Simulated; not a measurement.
# Zr4O4S4, PBE: a self-consistent calculation at fixed positions

Program: an electronic-structure code (development build), plane waves with its own PAW datasets. The cell is a slab in vacuum. It was generated, and needn't be a real material.

## Input

Lengths are in Å, energies in eV and positions fractional. Keys for the starting density, mixing and convergence are left out.

```yaml
crystal:
  lattice:
    - [5.562583, 0.0, 0.0]
    - [0.029511, -7.910518, 0.0]
    - [0.0, 0.0, 22.08851899]
  atoms:
    - { symbol: Zr, position: [0.295059, 0.849926, 0.55338059] }
    - { symbol: Zr, position: [0.751698, 0.080573, 0.45549299] }
    - { symbol: Zr, position: [0.178669, 0.420283, 0.54865369] }
    - { symbol: Zr, position: [0.774899, 0.633678, 0.4296694] }
    - { symbol: O, position: [0.94148, 0.891575, 0.42867833] }
    - { symbol: O, position: [0.049922, 0.46768, 0.45573597] }
    - { symbol: O, position: [0.569138, 0.053682, 0.54002922] }
    - { symbol: O, position: [0.441069, 0.637222, 0.57132167] }
    - { symbol: S, position: [0.55312, 0.376062, 0.48506162] }
    - { symbol: S, position: [0.448956, 0.824826, 0.45323493] }
    - { symbol: S, position: [0.92537, 0.688681, 0.54948532] }
    - { symbol: S, position: [0.074953, 0.124754, 0.52367629] }
kpoints:
  mp_grid: { grid: [3, 3, 1], shift: [0.0, 0.5, 0.0] }
magnetization:
  spin_polarized: false
scf:
  occupations: { method: fermi_dirac }
hamiltonian:
  pseudopotentials: { kind: paw }
  xc: pbe
basis:
  ecutwfc: 420
efield:
  axis: 3
  dipole_correction: true
```

## Result

- Free energy: -22621.4117 eV per cell, -1885.1176 eV per atom (its zero depends on the PAW datasets)
- Energy extrapolated to zero smearing: -22621.4066 eV per cell
- Valence electrons: 96
- k-points at the start of the run: 5
- Spin: not polarised

Electrons near each atom are the smooth valence density's integral over a sphere (radii in Å: Zr 1.40, O 0.95, S 1.32). The spheres may overlap, only waves up to 11 Å⁻¹ are summed, and the values aren't ionic charges.

| Atom | Electrons |
|---|---|
| Zr 1 | 10.39 |
| Zr 2 | 10.32 |
| Zr 3 | 9.94 |
| Zr 4 | 9.98 |
| O 5 | 5.67 |
| O 6 | 5.57 |
| O 7 | 5.56 |
| O 8 | 5.65 |
| S 9 | 5.36 |
| S 10 | 5.54 |
| S 11 | 5.41 |
| S 12 | 5.55 |

Long-wave Fourier components of the smooth valence density, as the integral over the cell of the density times exp(-iG·r), in electrons:

| h k l | d, Å | Re | Im |
|---|---|---|---|
| 0 0 1 | 22.088 | -89.8 | -0.56 |
| 0 0 2 | 11.044 | 72.8 | 0.69 |
| 0 1 0 | 7.910 | 0.18 | 13.5 |
| 0 1 1 | 7.447 | 0.02 | -12.9 |
| 0 1 -1 | 7.447 | -0.97 | -10.1 |
| 0 0 3 | 7.363 | -48.8 | -0.16 |
| 0 1 2 | 6.431 | 0.52 | 8.33 |
| 0 1 -2 | 6.431 | 1.95 | 3.64 |
| 1 0 0 | 5.562 | 2.57 | 1.80 |
| 0 0 4 | 5.522 | 22.8 | -0.97 |
| 1 0 1 | 5.394 | 9.01 | -5.37 |
| 1 0 -1 | 5.394 | -13.6 | 2.52 |
| 0 1 3 | 5.389 | -1.65 | -1.18 |
| 0 1 -3 | 5.389 | -2.69 | 3.91 |

This state isn't known to be the ground state.
